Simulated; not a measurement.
# S4Br4H4, PBE: a self-consistent calculation at fixed positions

Program: an electronic-structure code (development build), plane waves with its own PAW datasets. The cell is a known structure type with other elements put in, then strained and with its atoms displaced. It was generated, and needn't be a real material.

## Input

Lengths are in Å, energies in eV and positions fractional. Keys for the starting density, mixing and convergence are left out.

```yaml
crystal:
  lattice:
    - [7.447265, 0.061503, -0.045055]
    - [0.072753, 8.801237, 0.043261]
    - [-0.021704, 0.017617, 3.632571]
  atoms:
    - { symbol: S, position: [0.815657, 0.082808, 0.241863] }
    - { symbol: S, position: [0.169392, 0.927914, 0.762231] }
    - { symbol: S, position: [0.324709, 0.419755, 0.244715] }
    - { symbol: S, position: [0.676371, 0.582526, 0.752707] }
    - { symbol: Br, position: [0.510359, 0.83691, 0.261863] }
    - { symbol: Br, position: [0.480499, 0.170033, 0.781682] }
    - { symbol: Br, position: [0.018582, 0.674172, 0.244627] }
    - { symbol: Br, position: [0.98671, 0.334936, 0.74063] }
    - { symbol: H, position: [0.122007, 0.150804, 0.264768] }
    - { symbol: H, position: [0.888782, 0.85556, 0.733005] }
    - { symbol: H, position: [0.624534, 0.358497, 0.251376] }
    - { symbol: H, position: [0.373958, 0.648385, 0.745178] }
kpoints:
  mp_grid: { grid: [3, 2, 5], shift: [0.0, 0.5, 0.0] }
magnetization:
  spin_polarized: false
scf:
  occupations: { method: fermi_dirac }
  lower_state_search: "off"
hamiltonian:
  pseudopotentials: { kind: paw }
  xc: pbe
basis:
  ecutwfc: 420
```

## Result

- Free energy: -14789.2655 eV per cell, -1232.4388 eV per atom (its zero depends on the PAW datasets)
- Energy extrapolated to zero smearing: -14789.0389 eV per cell
- Valence electrons: 56
- k-points at the start of the run: 15
- Spin: not polarised

Electrons near each atom are the smooth valence density's integral over a sphere (radii in Å: S 1.32, Br 1.40, H 0.66). The spheres may overlap, only waves up to 11 Å⁻¹ are summed, and the values aren't ionic charges.

| Atom | Electrons |
|---|---|
| S 1 | 4.74 |
| S 2 | 4.75 |
| S 3 | 4.74 |
| S 4 | 4.73 |
| Br 5 | 5.79 |
| Br 6 | 5.79 |
| Br 7 | 5.80 |
| Br 8 | 5.79 |
| H 9 | 0.38 |
| H 10 | 0.39 |
| H 11 | 0.39 |
| H 12 | 0.39 |

Long-wave Fourier components of the smooth valence density, as its integral over the cell times exp(-iG·r), in electrons:

| h k l | d, Å | Re | Im |
|---|---|---|---|
| 0 1 0 | 8.800 | 0.30 | -0.21 |
| 1 0 0 | 7.446 | 0.00 | -0.35 |
| 1 1 0 | 5.731 | -1.85 | 0.23 |
| 1 -1 0 | 5.638 | -1.72 | -0.31 |
| 0 2 0 | 4.400 | -1.56 | 0.15 |
| 1 2 0 | 3.816 | 7.19 | 0.20 |
| 1 -2 0 | 3.761 | -7.45 | -0.20 |
| 2 0 0 | 3.723 | 7.23 | -0.19 |
| 0 0 1 | 3.632 | 0.79 | -0.09 |
| 2 1 0 | 3.449 | 5.21 | 0.27 |
| 2 -1 0 | 3.409 | -4.91 | -0.52 |
| 0 1 1 | 3.369 | 4.52 | -0.70 |
| 0 1 -1 | 3.346 | -3.71 | -0.35 |
| 1 0 -1 | 3.280 | -0.45 | -0.60 |

This state isn't known to be the ground state.
